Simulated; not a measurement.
# Rh2Hg4Ag2Y2, r2SCAN: a self-consistent calculation at fixed positions

Program: an electronic-structure code (development build), plane waves with its own PAW datasets. The cell is a stack of two films. It was generated, and needn't be a real material.

## Input

Lengths are in Å, energies in eV and positions fractional. Keys for the starting density, mixing and convergence are left out.

```yaml
crystal:
  lattice:
    - [3.980054, 0.034179, 0.073359]
    - [-0.027675, -3.389986, -0.015808]
    - [0.303647, 0.080811, 17.265792]
  atoms:
    - { symbol: Rh, position: [0.438184, 0.55657, 0.06932] }
    - { symbol: Rh, position: [0.445394, 0.553685, 0.343254] }
    - { symbol: Hg, position: [0.463435, 0.043955, 0.207364] }
    - { symbol: Hg, position: [0.461464, 0.05472, 0.479402] }
    - { symbol: Hg, position: [0.960673, 0.043989, 0.067903] }
    - { symbol: Hg, position: [0.93268, 0.03055, 0.343528] }
    - { symbol: Ag, position: [0.878962, 0.241179, 0.73694] }
    - { symbol: Ag, position: [0.866034, 0.243636, 0.942784] }
    - { symbol: "Y", position: [0.354441, 0.750667, 0.630913] }
    - { symbol: "Y", position: [0.373608, 0.732864, 0.837884] }
kpoints:
  mp_grid: { grid: [5, 5, 1], shift: [0.0, 0.0, 0.5] }
magnetization:
  spin_polarized: false
scf:
  occupations: { method: fermi_dirac, width: 0.0191 }
  lower_state_search: "off"
hamiltonian:
  pseudopotentials: { kind: paw }
  xc: r2scan
basis:
  ecutwfc: 500
```

## Result

- Free energy: -91067.5266 eV per cell, -9106.7527 eV per atom (its zero depends on the PAW datasets)
- Energy extrapolated to zero smearing: -91067.5206 eV per cell
- Valence electrons: 174
- k-points at the start of the run: 13
- Spin: not polarised

Electrons near each atom are the smooth valence density's integral over a sphere (radii in Å: Rh 1.40, Hg 1.40, Ag 1.40, Y 1.40). The spheres may overlap, only waves up to 11 Å⁻¹ are summed, and the values aren't ionic charges.

| Atom | Electrons |
|---|---|
| Rh 1 | 16.28 |
| Rh 2 | 16.34 |
| Hg 3 | 18.56 |
| Hg 4 | 18.63 |
| Hg 5 | 19.01 |
| Hg 6 | 18.83 |
| Ag 7 | 18.15 |
| Ag 8 | 18.27 |
| Y 9 | 8.78 |
| Y 10 | 8.76 |

Long-wave Fourier components of the smooth valence density, as its integral over the cell times exp(-iG·r), in electrons:

| h k l | d, Å | Re | Im |
|---|---|---|---|
| 0 0 1 | 17.257 | 13.0 | -24.9 |
| 0 0 2 | 8.628 | 1.85 | 8.80 |
| 0 0 3 | 5.752 | 22.2 | -27.1 |
| 0 0 4 | 4.314 | 1.56 | -12.6 |
| 1 0 0 | 3.978 | -13.4 | 4.72 |
| 1 0 1 | 3.907 | 11.8 | 32.0 |
| 1 0 -1 | 3.846 | 29.5 | -9.71 |
| 1 0 2 | 3.663 | -10.8 | 6.54 |
| 1 0 -2 | 3.564 | 8.56 | -8.87 |
| 0 0 5 | 3.451 | -20.3 | 7.91 |
| 0 1 0 | 3.389 | 31.2 | -22.5 |
| 0 1 -1 | 3.332 | -14.9 | 7.08 |
| 1 0 3 | 3.328 | 35.4 | 3.34 |
| 0 1 1 | 3.320 | -2.04 | -25.6 |

This state isn't known to be the ground state.
